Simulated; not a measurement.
# Si2O8Fe4, r2SCAN: a self-consistent calculation at fixed positions

Program: an electronic-structure code (development build), plane waves with its own PAW datasets. The cell matches entry 1529934 of the Crystallography Open Database, at 1.024 times its volume per atom.

## Input

Lengths are in Å, energies in eV and positions fractional. Keys for the starting density, mixing and convergence are left out.

```yaml
crystal:
  lattice:
    - [0.0, 4.13755961, 4.13755961]
    - [4.13755961, 0.0, 4.13755961]
    - [4.13755961, 4.13755961, 0.0]
  atoms:
    - { symbol: Si, position: [0.125, 0.125, 0.125] }
    - { symbol: Si, position: [0.875, 0.875, 0.875] }
    - { symbol: O, position: [0.2409, 0.2409, 0.2409] }
    - { symbol: O, position: [0.2227, 0.7591, 0.7591] }
    - { symbol: O, position: [0.2409, 0.2409, 0.7773] }
    - { symbol: O, position: [0.7591, 0.2227, 0.7591] }
    - { symbol: O, position: [0.7773, 0.2409, 0.2409] }
    - { symbol: O, position: [0.7591, 0.7591, 0.7591] }
    - { symbol: O, position: [0.2409, 0.7773, 0.2409] }
    - { symbol: O, position: [0.7591, 0.7591, 0.2227] }
    - { symbol: Fe, position: [0.5, 0.5, 0.5] }
    - { symbol: Fe, position: [0.0, 0.5, 0.5] }
    - { symbol: Fe, position: [0.5, 0.5, 0.0] }
    - { symbol: Fe, position: [0.5, 0.0, 0.5] }
kpoints:
  mp_grid: { grid: [4, 4, 4], shift: [0.0, 0.0, 0.0] }
magnetization:
  spin_polarized: false
scf:
  occupations: { method: fermi_dirac, width: 0.0194 }
  lower_state_search: "off"
hamiltonian:
  pseudopotentials: { kind: paw }
  xc: r2scan
basis:
  ecutwfc: 500
```

## Result

- Free energy: -23771.0964 eV per cell, -1697.9355 eV per atom (its zero depends on the PAW datasets)
- Energy extrapolated to zero smearing: -23771.0964 eV per cell
- Valence electrons: 120
- k-points at the start of the run: 8
- Spin: not polarised

Electrons near each atom are the smooth valence density's integral over a sphere (radii in Å: Si 1.40, O 0.95, Fe 1.40). The spheres may overlap, only waves up to 11 Å⁻¹ are summed, and the values aren't ionic charges.

| Atom | Electrons |
|---|---|
| Si 1 | 6.61 |
| Si 2 | 6.61 |
| O 3 | 5.82 |
| O 4 | 5.82 |
| O 5 | 5.82 |
| O 6 | 5.82 |
| O 7 | 5.82 |
| O 8 | 5.82 |
| O 9 | 5.82 |
| O 10 | 5.82 |
| Fe 11 | 15.50 |
| Fe 12 | 15.50 |
| Fe 13 | 15.50 |
| Fe 14 | 15.50 |

Long-wave Fourier components of the smooth valence density, as its integral over the cell times exp(-iG·r), in electrons:

| h k l | d, Å | Re | Im |
|---|---|---|---|
| 0 0 1 | 4.778 | -20.6 | 0.00 |
| 0 1 0 | 4.778 | -20.6 | 0.00 |
| 1 0 0 | 4.778 | -20.6 | 0.00 |
| 1 1 1 | 4.778 | 20.6 | 0.00 |
| 0 1 -1 | 2.926 | 2.07 | 0.00 |
| 1 0 -1 | 2.926 | 2.07 | 0.00 |
| 1 1 2 | 2.926 | -2.07 | 0.00 |
| 1 2 1 | 2.926 | -2.07 | 0.00 |
| 1 -1 0 | 2.926 | 2.07 | 0.00 |
| 2 1 1 | 2.926 | -2.07 | 0.00 |
| 0 1 2 | 2.495 | -21.9 | 0.00 |
| 0 2 1 | 2.495 | -21.9 | 0.00 |
| 1 0 2 | 2.495 | -21.9 | 0.00 |
| 1 1 -1 | 2.495 | 21.9 | 0.00 |

This state isn't known to be the ground state.
